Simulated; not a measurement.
# Si6Ir2, PBE: a self-consistent calculation at fixed positions

Program: an electronic-structure code (development build), plane waves with its own PAW datasets. The cell matches entry 4344372 of the Crystallography Open Database, at 0.996 times its volume per atom.

## Input

Lengths are in Å, energies in eV and positions fractional. Keys for the starting density, mixing and convergence are left out.

```yaml
crystal:
  lattice:
    - [4.344553, 0.0, 0.0]
    - [-2.172276, 3.762496, 0.0]
    - [0.0, 0.0, 6.612187]
  atoms:
    - { symbol: Si, position: [0.818, 0.182, 0.083] }
    - { symbol: Si, position: [0.636, 0.818, 0.583] }
    - { symbol: Si, position: [0.818, 0.636, 0.083] }
    - { symbol: Si, position: [0.182, 0.818, 0.583] }
    - { symbol: Si, position: [0.364, 0.182, 0.083] }
    - { symbol: Si, position: [0.182, 0.364, 0.583] }
    - { symbol: Ir, position: [0.3333, 0.6667, 0.25] }
    - { symbol: Ir, position: [0.6666, 0.3333, 0.75] }
kpoints:
  mp_grid: { grid: [5, 5, 3], shift: [0.0, 0.0, 0.0] }
magnetization:
  spin_polarized: false
scf:
  occupations: { method: fermi_dirac, width: 0.1244 }
  lower_state_search: "off"
hamiltonian:
  pseudopotentials: { kind: paw }
  xc: pbe
basis:
  ecutwfc: 420
```

## Result

- Free energy: -27678.3914 eV per cell, -3459.7989 eV per atom (its zero depends on the PAW datasets)
- Energy extrapolated to zero smearing: -27678.3149 eV per cell
- Valence electrons: 58
- k-points at the start of the run: 24
- Spin: not polarised

Electrons near each atom are the smooth valence density's integral over a sphere (radii in Å: Si 1.40, Ir 1.40). The spheres may overlap, only waves up to 11 Å⁻¹ are summed, and the values aren't ionic charges.

| Atom | Electrons |
|---|---|
| Si 1 | 4.74 |
| Si 2 | 4.74 |
| Si 3 | 4.74 |
| Si 4 | 4.74 |
| Si 5 | 4.74 |
| Si 6 | 4.74 |
| Ir 7 | 16.59 |
| Ir 8 | 16.59 |

Long-wave Fourier components of the smooth valence density, as its integral over the cell times exp(-iG·r), in electrons:

| h k l | d, Å | Re | Im |
|---|---|---|---|
| 0 1 0 | 3.763 | -11.5 | 0.00 |
| 1 -1 0 | 3.763 | -11.5 | 0.00 |
| 1 0 0 | 3.763 | -11.5 | 0.00 |
| 0 0 2 | 3.306 | -17.4 | -7.30 |
| 0 1 1 | 3.270 | 17.1 | -2.65 |
| 0 1 -1 | 3.270 | -17.1 | -2.65 |
| 1 -1 1 | 3.270 | 17.1 | -2.65 |
| 1 -1 -1 | 3.270 | -17.1 | -2.66 |
| 1 0 1 | 3.270 | -17.1 | 2.65 |
| 1 0 -1 | 3.270 | 17.1 | 2.66 |
| 0 1 2 | 2.483 | 8.05 | 0.05 |
| 0 1 -2 | 2.483 | 8.05 | -0.05 |
| 1 0 2 | 2.483 | 8.05 | 0.05 |
| 1 0 -2 | 2.483 | 8.05 | -0.04 |

This state isn't known to be the ground state.
